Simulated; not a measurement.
# Ga10Mn4, r2SCAN: a self-consistent calculation at fixed positions

Program: an electronic-structure code (development build), plane waves with its own PAW datasets. The cell is strained, with displaced atoms. It was generated, and needn't be a real material.

## Input

Lengths are in Å, energies in eV and positions fractional. Keys for the starting density, mixing and convergence are left out.

```yaml
crystal:
  lattice:
    - [8.850103, 0.002342, -0.238564]
    - [0.002342, 8.657379, -0.027921]
    - [-0.072962, -0.008539, 2.73325]
  atoms:
    - { symbol: Ga, position: [0.503898, 0.006744, 0.013967] }
    - { symbol: Ga, position: [0.997471, 0.497204, 0.019764] }
    - { symbol: Ga, position: [0.21453, 0.066568, 0.985427] }
    - { symbol: Ga, position: [0.935315, 0.203244, 0.000917] }
    - { symbol: Ga, position: [0.7924, 0.936441, 0.985552] }
    - { symbol: Ga, position: [0.071782, 0.80261, 0.979007] }
    - { symbol: Ga, position: [0.709052, 0.433252, 0.97073] }
    - { symbol: Ga, position: [0.432628, 0.304782, 0.019347] }
    - { symbol: Ga, position: [0.294029, 0.558026, 0.006056] }
    - { symbol: Ga, position: [0.562298, 0.708613, 0.017923] }
    - { symbol: Mn, position: [0.677974, 0.172423, 0.492805] }
    - { symbol: Mn, position: [0.826396, 0.677386, 0.468126] }
    - { symbol: Mn, position: [0.315303, 0.819623, 0.493444] }
    - { symbol: Mn, position: [0.187708, 0.327237, 0.481823] }
kpoints:
  mp_grid: { grid: [2, 2, 7], shift: [0.0, 0.5, 0.5] }
magnetization:
  spin_polarized: false
scf:
  occupations: { method: fermi_dirac, width: 0.0998 }
  lower_state_search: "off"
hamiltonian:
  pseudopotentials: { kind: paw }
  xc: r2scan
basis:
  ecutwfc: 500
```

## Result

- Free energy: -53516.5381 eV per cell, -3822.6099 eV per atom (its zero depends on the PAW datasets)
- Energy extrapolated to zero smearing: -53516.2770 eV per cell
- Valence electrons: 190
- k-points at the start of the run: 14
- Spin: not polarised

Electrons near each atom are the smooth valence density's integral over a sphere (radii in Å: Ga 1.40, Mn 1.40). The spheres may overlap, only waves up to 11 Å⁻¹ are summed, and the values aren't ionic charges.

| Atom | Electrons |
|---|---|
| Ga 1 | 12.39 |
| Ga 2 | 12.37 |
| Ga 3 | 12.22 |
| Ga 4 | 12.17 |
| Ga 5 | 12.22 |
| Ga 6 | 12.19 |
| Ga 7 | 12.18 |
| Ga 8 | 12.25 |
| Ga 9 | 12.26 |
| Ga 10 | 12.15 |
| Mn 11 | 14.71 |
| Mn 12 | 14.62 |
| Mn 13 | 14.67 |
| Mn 14 | 14.71 |

Long-wave Fourier components of the smooth valence density, as its integral over the cell times exp(-iG·r), in electrons:

| h k l | d, Å | Re | Im |
|---|---|---|---|
| 1 0 0 | 8.841 | -0.65 | -1.22 |
| 0 1 0 | 8.657 | -0.14 | -0.90 |
| 1 1 0 | 6.186 | -9.68 | 2.59 |
| 1 -1 0 | 6.184 | -10.0 | 0.25 |
| 2 0 0 | 4.420 | -19.5 | 1.58 |
| 0 2 0 | 4.329 | -13.4 | 1.82 |
| 2 1 0 | 3.937 | -11.6 | -2.18 |
| 2 -1 0 | 3.936 | 11.0 | -3.41 |
| 1 2 0 | 3.888 | 15.9 | 1.35 |
| 1 -2 0 | 3.887 | -16.0 | -0.04 |
| 2 2 0 | 3.093 | -6.82 | -1.57 |
| 2 -2 0 | 3.092 | -8.76 | 1.73 |
| 3 0 0 | 2.947 | -0.14 | 4.83 |
| 0 3 0 | 2.886 | -1.18 | -5.73 |

This state isn't known to be the ground state.
